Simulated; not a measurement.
# Ag2Nd2, PBE: a self-consistent calculation at fixed positions

Program: an electronic-structure code (development build), plane waves with its own PAW datasets. The cell matches entry 1509480 of the Crystallography Open Database, at 0.992 times its volume per atom.

## Input

Lengths are in Å, energies in eV and positions fractional. Keys for the starting density, mixing and convergence are left out.

```yaml
crystal:
  lattice:
    - [3.7015694, 3.7015694, 0.0]
    - [0.0, 3.7015694, 3.7015694]
    - [3.7015694, 0.0, 3.7015694]
  atoms:
    - { symbol: Ag, position: [0.0, 0.0, 0.0] }
    - { symbol: Ag, position: [0.5, 0.5, 0.5] }
    - { symbol: Nd, position: [0.25, 0.25, 0.25] }
    - { symbol: Nd, position: [0.75, 0.75, 0.75] }
kpoints:
  mp_grid: { grid: [4, 4, 4], shift: [0.0, 0.0, 0.0] }
magnetization:
  spin_polarized: true
scf:
  occupations: { method: fermi_dirac }
hamiltonian:
  pseudopotentials: { kind: paw }
  xc: pbe
basis:
  ecutwfc: 420
```

## Result

- Free energy: -29844.1812 eV per cell, -7461.0453 eV per atom (its zero depends on the PAW datasets)
- Energy extrapolated to zero smearing: -29843.9948 eV per cell
- Valence electrons: 66
- k-points at the start of the run: 36 (the crystal's symmetry wasn't imposed)
- Spin: collinear
- Total spin moment of the cell: about 7.4 μB

Electrons near each atom are the smooth valence density's integral over a sphere (radii in Å: Ag 1.40, Nd 1.40). The spheres may overlap, only waves up to 11 Å⁻¹ are summed, and the values aren't ionic charges. The spin moments are the program's own, from other spheres that don't overlap.

| Atom | Electrons | Spin moment, μB |
|---|---|---|
| Ag 1 | 18.12 | 0.04 |
| Ag 2 | 18.12 | 0.04 |
| Nd 3 | 11.57 | 3.47 |
| Nd 4 | 11.57 | 3.47 |

Long-wave Fourier components of the smooth valence density, as its integral over the cell times exp(-iG·r), in electrons:

| h k l | d, Å | Re | Im |
|---|---|---|---|
| 1 0 1 | 3.702 | 12.4 | 0.00 |
| 0 1 1 | 3.702 | 12.4 | 0.00 |
| 1 1 0 | 3.702 | 12.4 | 0.00 |
| 2 1 1 | 2.617 | 33.5 | 0.00 |
| 0 1 -1 | 2.617 | 33.5 | 0.00 |
| 1 0 -1 | 2.617 | 33.5 | 0.00 |
| 1 1 2 | 2.617 | 33.5 | 0.00 |
| 1 2 1 | 2.617 | 33.5 | 0.00 |
| 1 -1 0 | 2.617 | 33.5 | 0.00 |
| 0 0 2 | 2.137 | 10.3 | 0.00 |
| 0 2 0 | 2.137 | 10.3 | 0.00 |
| 2 0 0 | 2.137 | 10.3 | 0.00 |
| 2 2 2 | 2.137 | 10.3 | 0.00 |
| 2 0 2 | 1.851 | 20.0 | 0.00 |

This state isn't known to be the ground state. An open f shell has many self-consistent states, and a run often ends in a higher one.
